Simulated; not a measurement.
# NiCeGe3, PBE: a self-consistent calculation at fixed positions

Program: an electronic-structure code (development build), plane waves with its own PAW datasets. The cell is a known structure type with other elements put in, at an estimated volume. It was generated, and needn't be a real material.

## Input

Lengths are in Å, energies in eV and positions fractional. Keys for the starting density, mixing and convergence are left out.

```yaml
crystal:
  lattice:
    - [0.0, 4.37424406, 0.0]
    - [4.37424406, 0.0, 0.0]
    - [2.18712254, 2.18712254, -4.97753582]
  atoms:
    - { symbol: Ni, position: [0.0, 0.0, 0.0], spin: 2.0 }
    - { symbol: Ce, position: [0.3344, 0.3344, 0.3312], spin: -1.0 }
    - { symbol: Ge, position: [0.7707, 0.7707, 0.4586] }
    - { symbol: Ge, position: [0.5985, 0.0985, 0.803] }
    - { symbol: Ge, position: [0.0985, 0.5985, 0.803] }
kpoints:
  mp_grid: { grid: [5, 5, 4], shift: [0.5, 0.5, 0.5] }
magnetization:
  spin_polarized: true
scf:
  occupations: { method: gaussian, width: 0.0744 }
hamiltonian:
  pseudopotentials: { kind: paw }
  xc: pbe
basis:
  ecutwfc: 420
```

## Result

- Free energy: -25303.0681 eV per cell, -5060.6136 eV per atom (its zero depends on the PAW datasets)
- Energy extrapolated to zero smearing: -25303.0577 eV per cell
- Valence electrons: 72
- k-points at the start of the run: 50 (the crystal's symmetry wasn't imposed)
- Spin: collinear
- Total spin moment of the cell: about -0.8 μB

Electrons near each atom are the smooth valence density's integral over a sphere (radii in Å: Ni 1.38, Ce 1.40, Ge 1.40). The spheres may overlap, only waves up to 11 Å⁻¹ are summed, and the values aren't ionic charges. The spin moments are the program's own, from other spheres that don't overlap.

| Atom | Electrons | Spin moment, μB |
|---|---|---|
| Ni 1 | 17.93 | -0.01 |
| Ce 2 | 9.37 | -0.77 |
| Ge 3 | 13.01 | 0.00 |
| Ge 4 | 12.93 | 0.01 |
| Ge 5 | 12.93 | 0.01 |

Long-wave Fourier components of the smooth valence density, as the integral over the cell of the density times exp(-iG·r), in electrons:

| h k l | d, Å | Re | Im |
|---|---|---|---|
| 0 0 1 | 4.978 | 8.36 | 12.4 |
| 0 1 1 | 4.005 | 13.4 | -5.22 |
| 1 0 1 | 4.005 | 13.4 | -5.21 |
| 0 1 0 | 4.005 | 13.4 | 5.22 |
| 1 0 0 | 4.005 | 13.4 | 5.22 |
| 1 -1 0 | 3.093 | 8.76 | 0.00 |
| 1 1 1 | 3.093 | 8.76 | 0.00 |
| 0 1 2 | 2.644 | 12.9 | 8.34 |
| 1 0 2 | 2.644 | 12.9 | 8.34 |
| 0 1 -1 | 2.644 | 12.9 | -8.34 |
| 1 0 -1 | 2.644 | 12.9 | -8.34 |
| 1 1 2 | 2.627 | -3.47 | -22.2 |
| 1 -1 1 | 2.627 | -3.47 | -22.2 |
| 1 -1 -1 | 2.627 | -3.47 | 22.2 |

This state isn't known to be the ground state. An open f shell has many self-consistent states, and a run often ends in a higher one.
